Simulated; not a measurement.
# B4Ir4Eu2, PBE +U: a self-consistent calculation at fixed positions

Program: an electronic-structure code (development build), plane waves with its own PAW datasets. The cell matches entry 1510674 of the Crystallography Open Database, at 1.002 times its volume per atom.

## Input

Lengths are in Å, energies in eV and positions fractional. Keys for the starting density, mixing and convergence are left out.

```yaml
crystal:
  lattice:
    - [0.0, 4.67475183, 3.00909317]
    - [5.33971439, 0.0, 3.00909317]
    - [5.33971439, 4.67475183, 0.0]
  atoms:
    - { symbol: B, position: [0.449, 0.801, 0.449] }
    - { symbol: B, position: [0.801, 0.449, 0.801] }
    - { symbol: B, position: [0.551, 0.199, 0.551] }
    - { symbol: B, position: [0.199, 0.551, 0.199] }
    - { symbol: Ir, position: [0.75525, 0.49475, 0.49475] }
    - { symbol: Ir, position: [0.49475, 0.75525, 0.75525] }
    - { symbol: Ir, position: [0.24475, 0.50525, 0.50525] }
    - { symbol: Ir, position: [0.50525, 0.24475, 0.24475] }
    - { symbol: Eu, position: [0.125, 0.125, 0.125] }
    - { symbol: Eu, position: [0.875, 0.875, 0.875] }
kpoints:
  mp_grid: { grid: [4, 4, 4], shift: [0.5, 0.5, 0.0] }
magnetization:
  spin_polarized: true
scf:
  occupations: { method: fermi_dirac, width: 0.0117 }
hamiltonian:
  pseudopotentials: { kind: paw }
  xc: pbe
  hubbard:
    projectors: all-electron-ortho-atomic
    sites:
      - { species: Eu, l: f, u: 7.85, j: 0.93 }
      - { species: Ir, l: d, u: 3.05, j: 0.95 }
basis:
  ecutwfc: 420
```

## Result

- Free energy: -65896.4506 eV per cell, -6589.6451 eV per atom (its zero depends on the PAW datasets)
- Energy extrapolated to zero smearing: -65896.4499 eV per cell
- Valence electrons: 114
- k-points at the start of the run: 15
- Spin: collinear
- Total spin moment of the cell: about 13.9 μB

Electrons near each atom are the smooth valence density's integral over a sphere (radii in Å: B 1.15, Ir 1.40, Eu 1.40). The spheres may overlap, only waves up to 11 Å⁻¹ are summed, and the values aren't ionic charges. The spin moments are the program's own, from other spheres that don't overlap.

| Atom | Electrons | Spin moment, μB |
|---|---|---|
| B 1 | 3.15 | -0.01 |
| B 2 | 3.15 | -0.01 |
| B 3 | 3.15 | -0.01 |
| B 4 | 3.15 | -0.01 |
| Ir 5 | 16.46 | -0.03 |
| Ir 6 | 16.46 | -0.03 |
| Ir 7 | 16.46 | -0.03 |
| Ir 8 | 16.46 | -0.03 |
| Eu 9 | 14.93 | 6.88 |
| Eu 10 | 14.93 | 6.88 |

Long-wave Fourier components of the smooth valence density, as its integral over the cell times exp(-iG·r), in electrons:

| h k l | d, Å | Re | Im |
|---|---|---|---|
| 0 0 1 | 4.573 | -10.2 | 0.00 |
| 0 1 0 | 4.573 | -10.2 | 0.00 |
| 1 0 0 | 4.573 | -10.2 | 0.00 |
| 1 1 1 | 4.573 | 10.2 | 0.00 |
| 1 1 2 | 3.517 | -15.0 | 0.00 |
| 1 -1 0 | 3.517 | 15.0 | 0.00 |
| 0 1 2 | 2.912 | -33.1 | 0.00 |
| 0 2 1 | 2.912 | -33.1 | 0.00 |
| 1 2 2 | 2.912 | -33.1 | 0.00 |
| 1 -1 -1 | 2.912 | 33.1 | 0.00 |
| 1 0 2 | 2.679 | 1.55 | 0.00 |
| 2 0 1 | 2.679 | 1.55 | 0.00 |
| 1 -1 1 | 2.679 | -1.55 | 0.00 |
| 2 1 2 | 2.679 | 1.55 | 0.00 |

This state isn't known to be the ground state.
